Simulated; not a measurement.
# Rh6B4Nd2, PBE +U: a self-consistent calculation at fixed positions

Program: an electronic-structure code (development build), plane waves with its own PAW datasets. The cell is a known structure type with other elements put in, at an estimated volume. It was generated, and needn't be a real material.

## Input

Lengths are in Å, energies in eV and positions fractional. Keys for the starting density, mixing and convergence are left out.

```yaml
crystal:
  lattice:
    - [8.10556466, -4.6822026, 0.0]
    - [2.70185489, 4.6822026, 0.0]
    - [0.04903215, 0.0, -3.1284835]
  atoms:
    - { symbol: Rh, position: [0.0, 0.5, 0.5], spin: 1.0 }
    - { symbol: Rh, position: [0.5, 0.0, 0.5], spin: 1.0 }
    - { symbol: Rh, position: [0.25, 0.75, 0.5], spin: 1.0 }
    - { symbol: Rh, position: [0.75, 0.25, 0.5], spin: 1.0 }
    - { symbol: B, position: [0.332, 0.004, 0.0] }
    - { symbol: B, position: [0.832, 0.504, 0.0] }
    - { symbol: B, position: [0.168, 0.496, 0.0] }
    - { symbol: B, position: [0.668, 0.996, 0.0] }
    - { symbol: Nd, position: [0.0, 0.0, 0.0], spin: 3.0 }
    - { symbol: Nd, position: [0.5, 0.5, 0.0], spin: 3.0 }
    - { symbol: Rh, position: [0.25, 0.25, 0.5], spin: 1.0 }
    - { symbol: Rh, position: [0.75, 0.75, 0.5], spin: 1.0 }
kpoints:
  mp_grid: { grid: [2, 4, 6], shift: [0.5, 0.0, 0.0] }
magnetization:
  spin_polarized: true
scf:
  occupations: { method: fermi_dirac, width: 0.012 }
hamiltonian:
  pseudopotentials: { kind: paw }
  xc: pbe
  hubbard:
    projectors: all-electron-ortho-atomic
    sites:
      - { species: Nd, l: f, u_eff: 2.54 }
      - { species: Rh, l: d, u_eff: 3.75 }
basis:
  ecutwfc: 420
```

## Result

- Free energy: -53693.8798 eV per cell, -4474.4900 eV per atom (its zero depends on the PAW datasets)
- Energy extrapolated to zero smearing: -53693.8790 eV per cell
- Valence electrons: 142
- k-points at the start of the run: 24
- Spin: collinear
- Total spin moment of the cell: about 6.5 μB

Electrons near each atom are the smooth valence density's integral over a sphere (radii in Å: Rh 1.40, B 1.15, Nd 1.40). The spheres may overlap, only waves up to 11 Å⁻¹ are summed, and the values aren't ionic charges. The spin moments are the program's own, from other spheres that don't overlap.

| Atom | Electrons | Spin moment, μB |
|---|---|---|
| Rh 1 | 16.73 | -0.05 |
| Rh 2 | 16.73 | -0.05 |
| Rh 3 | 16.74 | -0.03 |
| Rh 4 | 16.74 | -0.03 |
| B 5 | 2.95 | 0.01 |
| B 6 | 2.95 | 0.01 |
| B 7 | 2.95 | 0.01 |
| B 8 | 2.95 | 0.01 |
| Nd 9 | 11.59 | 3.13 |
| Nd 10 | 11.59 | 3.13 |
| Rh 11 | 16.78 | -0.02 |
| Rh 12 | 16.78 | -0.02 |

Long-wave Fourier components of the smooth valence density, as its integral over the cell times exp(-iG·r), in electrons:

| h k l | d, Å | Re | Im |
|---|---|---|---|
| 1 -1 0 | 4.682 | -12.3 | 0.00 |
| 1 1 0 | 4.680 | -12.6 | 0.00 |
| 2 0 0 | 4.680 | -12.6 | 0.00 |
| 0 0 1 | 3.128 | -47.3 | 0.00 |
| 0 2 0 | 2.703 | -4.29 | 0.00 |
| 3 -1 0 | 2.703 | -4.22 | 0.00 |
| 3 1 0 | 2.701 | -4.26 | 0.00 |
| 1 1 1 | 2.617 | 27.5 | 0.00 |
| 2 0 1 | 2.617 | 27.5 | 0.00 |
| 1 -1 1 | 2.601 | 27.5 | 0.00 |
| 1 -1 -1 | 2.601 | 27.5 | 0.00 |
| 1 1 -1 | 2.585 | 27.1 | 0.00 |
| 2 0 -1 | 2.585 | 27.1 | 0.00 |
| 2 -2 0 | 2.341 | 57.0 | 0.00 |

This state isn't known to be the ground state. An open f shell has many self-consistent states, and a run often ends in a higher one.
